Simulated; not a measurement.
# FeNaO2, B3LYP: a self-consistent calculation at fixed positions

Program: an electronic-structure code (development build), plane waves with its own PAW datasets. The cell is a known structure type with other elements put in, at an estimated volume. It was generated, and needn't be a real material.

## Input

Lengths are in Å, energies in eV and positions fractional. Keys for the starting density, mixing and convergence are left out.

```yaml
crystal:
  lattice:
    - [1.49523, 2.589814, 0.0]
    - [-1.49523, 2.589814, 0.0]
    - [0.0, -1.726539, 5.446742]
  atoms:
    - { symbol: Fe, position: [0.5, 0.5, 0.5], spin: 4.0 }
    - { symbol: Na, position: [0.0, 0.0, 0.0], spin: 0.0 }
    - { symbol: O, position: [0.235, 0.235, 0.705], spin: 0.0 }
    - { symbol: O, position: [0.765, 0.765, 0.295], spin: 0.0 }
kpoints:
  mp_grid: { grid: [7, 7, 4], shift: [0, 0, 0] }
magnetization:
  spin_polarized: true
scf:
  occupations: { method: fermi_dirac }
hamiltonian:
  pseudopotentials: { kind: paw }
  xc: b3lyp
basis:
  ecutwfc: 420
```

## Result

- Free energy: -7116.6567 eV per cell, -1779.1642 eV per atom (its zero depends on the PAW datasets)
- Energy extrapolated to zero smearing: -7116.6567 eV per cell
- Valence electrons: 37
- k-points at the start of the run: 60
- Spin: collinear
- Total spin moment of the cell: about 5.0 μB

Electrons near each atom are the smooth valence density's integral over a sphere (radii in Å: Fe 1.40, Na 1.40, O 0.95). The spheres may overlap, only waves up to 11 Å⁻¹ are summed, and the values aren't ionic charges. The spin moments are the program's own, from other spheres that don't overlap.

| Atom | Electrons | Spin moment, μB |
|---|---|---|
| Fe 1 | 15.65 | 4.00 |
| Na 2 | 8.53 | 0.01 |
| O 3 | 5.75 | 0.35 |
| O 4 | 5.75 | 0.35 |

Long-wave Fourier components of the smooth valence density, as its integral over the cell times exp(-iG·r), in electrons:

| h k l | d, Å | Re | Im |
|---|---|---|---|
| 0 0 1 | 5.447 | -9.12 | 0.00 |
| 0 0 2 | 2.723 | 9.72 | 0.00 |
| 0 1 0 | 2.558 | -3.15 | 0.00 |
| 1 0 0 | 2.558 | -3.15 | 0.00 |
| 1 1 -1 | 2.558 | -3.15 | 0.00 |
| 0 1 -1 | 2.469 | 8.32 | 0.00 |
| 1 0 -1 | 2.469 | 8.32 | 0.00 |
| 1 1 0 | 2.469 | 8.32 | 0.00 |
| 0 1 1 | 2.187 | 21.1 | 0.00 |
| 1 0 1 | 2.187 | 21.1 | 0.00 |
| 1 1 -2 | 2.187 | 21.1 | 0.00 |
| 0 1 -2 | 2.030 | -0.27 | 0.00 |
| 1 0 -2 | 2.030 | -0.27 | 0.00 |
| 1 1 1 | 2.030 | -0.27 | 0.00 |

This state isn't known to be the ground state. A hybrid can settle in a wrong state on a partly filled d or f shell, so these values are doubtful.
